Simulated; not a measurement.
# Co4Tl2, PBE with spin-orbit coupling: a self-consistent calculation at fixed positions

Program: an electronic-structure code (development build), plane waves with its own PAW datasets. The cell is a known structure type with other elements put in, at an estimated volume. It was generated, and needn't be a real material.

## Input

Lengths are in Å, energies in eV and positions fractional. Keys for the starting density, mixing and convergence are left out.

```yaml
crystal:
  lattice:
    - [0.0, 3.785676, 3.785676]
    - [3.785676, 0.0, 3.785676]
    - [3.785676, 3.785676, 0.0]
  atoms:
    - { symbol: Co, position: [0.625, 0.625, 0.625] }
    - { symbol: Co, position: [0.125, 0.625, 0.625] }
    - { symbol: Co, position: [0.625, 0.625, 0.125] }
    - { symbol: Co, position: [0.625, 0.125, 0.625] }
    - { symbol: Tl, position: [0.0, 0.0, 0.0] }
    - { symbol: Tl, position: [0.25, 0.25, 0.25] }
kpoints:
  mp_grid: { grid: [4, 4, 4], shift: [0.0, 0.0, 0.0] }
magnetization:
  noncollinear: true
  spin_orbit: true
scf:
  occupations: { method: fermi_dirac }
hamiltonian:
  pseudopotentials: { kind: paw_fr }
  xc: pbe
basis:
  ecutwfc: 420
```

## Result

- Free energy: -43460.5190 eV per cell, -7243.4198 eV per atom (its zero depends on the PAW datasets)
- Energy extrapolated to zero smearing: -43460.1835 eV per cell
- Valence electrons: 94
- k-points at the start of the run: 8
- Spin: spinor wavefunctions, with every site's spin moment under 0.01 μB

Electrons near each atom are the smooth valence density's integral over a sphere (radii in Å: Co 1.39, Tl 1.40). The spheres may overlap, only waves up to 11 Å⁻¹ are summed, and the values aren't ionic charges.

| Atom | Electrons |
|---|---|
| Co 1 | 16.28 |
| Co 2 | 16.28 |
| Co 3 | 16.28 |
| Co 4 | 16.28 |
| Tl 5 | 11.39 |
| Tl 6 | 11.39 |

Long-wave Fourier components of the smooth valence density, as its integral over the cell times exp(-iG·r), in electrons:

| h k l | d, Å | Re | Im |
|---|---|---|---|
| 0 0 1 | 4.371 | -11.2 | 11.2 |
| 0 1 0 | 4.371 | -11.2 | 11.2 |
| 1 0 0 | 4.371 | -11.2 | 11.2 |
| 1 1 1 | 4.371 | -11.2 | -11.2 |
| 0 1 -1 | 2.677 | 12.1 | 0.00 |
| 1 0 -1 | 2.677 | 12.1 | 0.00 |
| 1 1 2 | 2.677 | 12.1 | 0.00 |
| 1 2 1 | 2.677 | 12.1 | 0.00 |
| 1 -1 0 | 2.677 | 12.1 | 0.00 |
| 2 1 1 | 2.677 | 12.1 | 0.00 |
| 0 1 2 | 2.283 | 19.8 | 19.8 |
| 0 2 1 | 2.283 | 19.8 | 19.8 |
| 1 0 2 | 2.283 | 19.8 | 19.8 |
| 1 1 -1 | 2.283 | 19.8 | -19.8 |

A later search on this cell and these settings reached a state 248 meV per atom lower, so the state above isn't the ground state.
